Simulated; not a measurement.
# NaZn4As3, PBE: a self-consistent calculation at fixed positions

Program: an electronic-structure code (development build), plane waves with its own PAW datasets. The cell matches entry 4326072 of the Crystallography Open Database, at 1.000 times its volume per atom.

## Input

Lengths are in Å, energies in eV and positions fractional. Keys for the starting density, mixing and convergence are left out.

```yaml
crystal:
  lattice:
    - [2.084874, 3.611102, 0.0]
    - [-2.084874, 3.611102, 0.0]
    - [0.0, -2.407401, 10.954245]
  atoms:
    - { symbol: Na, position: [0.5, 0.5, 0.5] }
    - { symbol: Zn, position: [0.09206, 0.09206, 0.27618] }
    - { symbol: Zn, position: [0.90794, 0.90794, 0.72382] }
    - { symbol: Zn, position: [0.3006, 0.3006, 0.9018] }
    - { symbol: Zn, position: [0.6994, 0.6994, 0.0982] }
    - { symbol: As, position: [0.22599, 0.22599, 0.67797] }
    - { symbol: As, position: [0.77401, 0.77401, 0.32203] }
    - { symbol: As, position: [0.0, 0.0, 0.0] }
kpoints:
  mp_grid: { grid: [5, 5, 2], shift: [0.0, 0.0, 0.5] }
magnetization:
  spin_polarized: false
scf:
  occupations: { method: fermi_dirac }
  lower_state_search: "off"
hamiltonian:
  pseudopotentials: { kind: paw }
  xc: pbe
basis:
  ecutwfc: 420
```

## Result

- Free energy: -29332.9281 eV per cell, -3666.6160 eV per atom (its zero depends on the PAW datasets)
- Energy extrapolated to zero smearing: -29332.9140 eV per cell
- Valence electrons: 102
- k-points at the start of the run: 15
- Spin: not polarised

Electrons near each atom are the smooth valence density's integral over a sphere (radii in Å: Na 1.40, Zn 1.40, As 1.40). The spheres may overlap, only waves up to 11 Å⁻¹ are summed, and the values aren't ionic charges.

| Atom | Electrons |
|---|---|
| Na 1 | 8.26 |
| Zn 2 | 11.31 |
| Zn 3 | 11.31 |
| Zn 4 | 11.23 |
| Zn 5 | 11.23 |
| As 6 | 14.24 |
| As 7 | 14.24 |
| As 8 | 14.17 |

Long-wave Fourier components of the smooth valence density, as its integral over the cell times exp(-iG·r), in electrons:

| h k l | d, Å | Re | Im |
|---|---|---|---|
| 0 0 1 | 10.954 | 8.23 | 0.00 |
| 0 0 2 | 5.477 | -8.25 | 0.00 |
| 0 0 3 | 3.651 | 30.0 | 0.00 |
| 0 1 0 | 3.590 | 17.2 | 0.00 |
| 1 0 0 | 3.590 | 17.2 | 0.00 |
| 1 1 -1 | 3.590 | 17.2 | 0.00 |
| 1 1 0 | 3.527 | -10.4 | 0.00 |
| 0 1 -1 | 3.527 | -10.4 | 0.00 |
| 1 0 -1 | 3.527 | -10.4 | 0.00 |
| 1 1 -2 | 3.306 | 28.5 | 0.00 |
| 0 1 1 | 3.306 | 28.5 | 0.00 |
| 1 0 1 | 3.306 | 28.5 | 0.00 |
| 0 1 -2 | 3.165 | -16.1 | 0.00 |
| 1 0 -2 | 3.165 | -16.1 | 0.00 |

This state isn't known to be the ground state.
